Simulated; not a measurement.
# SmSb, PBE with spin-orbit coupling: a self-consistent calculation at fixed positions

Program: an electronic-structure code (development build), plane waves with its own PAW datasets. The cell is a known structure type with other elements put in, then strained and with its atoms displaced. It was generated, and needn't be a real material.

## Input

Lengths are in Å, energies in eV and positions fractional. Keys for the starting density, mixing and convergence are left out.

```yaml
crystal:
  lattice:
    - [-0.044909, 3.010844, 3.049939]
    - [3.059932, -0.009841, 3.014871]
    - [3.167372, 3.083216, -0.117281]
  atoms:
    - { symbol: Sm, position: [0.001303, 0.038211, 0.978456], spin: 5, spin_axis: [-0.5494, -0.23586, -0.80158] }
    - { symbol: Sb, position: [0.537768, 0.491405, 0.508052] }
kpoints:
  mp_grid: { grid: [5, 5, 5], shift: [0.0, 0.0, 0.0] }
magnetization:
  noncollinear: true
  spin_orbit: true
scf:
  occupations: { method: fermi_dirac, width: 0.0325 }
hamiltonian:
  pseudopotentials: { kind: paw_fr }
  xc: pbe
basis:
  ecutwfc: 420
```

## Result

- Free energy: -14741.6481 eV per cell, -7370.8241 eV per atom (its zero depends on the PAW datasets)
- Energy extrapolated to zero smearing: -14741.6250 eV per cell
- Valence electrons: 31
- k-points at the start of the run: 125
- Spin: spinor wavefunctions
- Total spin moment of the cell: about (-3.1, -3.4, 2.6) μB

Electrons near each atom are the smooth valence density's integral over a sphere (radii in Å: Sm 1.40, Sb 1.40). The spheres may overlap, only waves up to 11 Å⁻¹ are summed, and the values aren't ionic charges. The spin moments are the program's own, under a smooth weight round each atom that overlaps its neighbours', so an atom can show some of a neighbour's spin and they needn't add up to the total.

| Atom | Electrons | Spin moment (x, y, z), μB |
|---|---|---|
| Sm 1 | 13.76 | -3.01, -3.23, 2.47 |
| Sb 2 | 13.32 | 0.04, 0.04, -0.03 |

Long-wave Fourier components of the smooth valence density, as its integral over the cell times exp(-iG·r), in electrons:

| h k l | d, Å | Re | Im |
|---|---|---|---|
| 0 0 1 | 3.684 | -0.18 | 1.93 |
| 1 0 0 | 3.571 | 0.17 | 2.33 |
| 0 1 0 | 3.520 | -0.40 | -2.94 |
| 1 1 1 | 3.504 | 0.09 | 1.22 |
| 0 1 1 | 3.133 | 18.2 | -0.91 |
| 1 1 0 | 3.087 | 17.6 | -3.85 |
| 1 0 1 | 3.051 | 17.4 | -1.47 |
| 1 0 -1 | 2.254 | 12.7 | -2.13 |
| 1 1 2 | 2.207 | 12.3 | -1.69 |
| 0 1 -1 | 2.199 | 12.0 | -1.53 |
| 1 -1 0 | 2.165 | 11.8 | -0.48 |
| 1 2 1 | 2.148 | 11.7 | -3.15 |
| 2 1 1 | 2.142 | 11.4 | -3.56 |
| 0 1 2 | 1.923 | -0.67 | 0.43 |

This state isn't known to be the ground state. An open f shell has many self-consistent states, and a run often ends in a higher one.
